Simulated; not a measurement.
# C2IN2S2, a composed functional: a self-consistent calculation at fixed positions

Program: an electronic-structure code (development build), plane waves with its own PAW datasets. The cell is a known structure type with other elements put in, at an estimated volume. It was generated, and needn't be a real material.

## Input

Lengths are in Å, energies in eV and positions fractional. Keys for the starting density, mixing and convergence are left out.

```yaml
crystal:
  lattice:
    - [0.0, 4.271677, 0.0]
    - [5.748058, -2.135838, 0.0]
    - [0.625819, 0.0, -6.771802]
  atoms:
    - { symbol: C, position: [0.2597, 0.5194, 0.7739] }
    - { symbol: C, position: [0.7403, 0.4806, 0.2261] }
    - { symbol: I, position: [0.0, 0.0, 0.0] }
    - { symbol: "N", position: [0.358, 0.716, 0.8362] }
    - { symbol: "N", position: [0.642, 0.284, 0.1638] }
    - { symbol: S, position: [0.1269, 0.2538, 0.6778] }
    - { symbol: S, position: [0.8731, 0.7462, 0.3222] }
kpoints:
  mp_grid: { grid: [5, 3, 3], shift: [0.0, 0.5, 0.5] }
magnetization:
  spin_polarized: false
scf:
  occupations: { method: fermi_dirac }
  lower_state_search: "off"
hamiltonian:
  pseudopotentials: { kind: paw }
  xc: { exchange: rpw86, correlation: lda }
basis:
  ecutwfc: 420
```

## Result

- Free energy: -10798.6513 eV per cell, -1542.6645 eV per atom (its zero depends on the PAW datasets)
- Energy extrapolated to zero smearing: -10798.6039 eV per cell
- Valence electrons: 47
- k-points at the start of the run: 23
- Spin: not polarised

Electrons near each atom are the smooth valence density's integral over a sphere (radii in Å: C 1.06, I 1.40, N 1.02, S 1.32). The spheres may overlap, only waves up to 11 Å⁻¹ are summed, and the values aren't ionic charges.

| Atom | Electrons |
|---|---|
| C 1 | 4.50 |
| C 2 | 4.50 |
| I 3 | 14.97 |
| N 4 | 5.07 |
| N 5 | 5.07 |
| S 6 | 5.50 |
| S 7 | 5.50 |

Long-wave Fourier components of the smooth valence density, as its integral over the cell times exp(-iG·r), in electrons:

| h k l | d, Å | Re | Im |
|---|---|---|---|
| 0 0 1 | 6.772 | 16.4 | 0.00 |
| 0 1 0 | 5.724 | 5.53 | 0.00 |
| 0 1 1 | 4.584 | 10.9 | 0.00 |
| 0 1 -1 | 4.186 | 11.7 | 0.00 |
| 1 -1 0 | 4.002 | 11.9 | 0.00 |
| 1 0 0 | 4.002 | 11.9 | 0.00 |
| 1 0 1 | 3.495 | 21.0 | 0.00 |
| 1 -1 -1 | 3.495 | 21.0 | 0.00 |
| 1 0 -1 | 3.398 | -6.90 | 0.00 |
| 1 -1 1 | 3.398 | -6.90 | 0.00 |
| 0 0 2 | 3.386 | -0.94 | 0.00 |
| 0 1 2 | 3.039 | 4.83 | 0.00 |
| 0 2 0 | 2.862 | 2.78 | 0.00 |
| 1 1 0 | 2.846 | 12.6 | 0.00 |

This state isn't known to be the ground state.
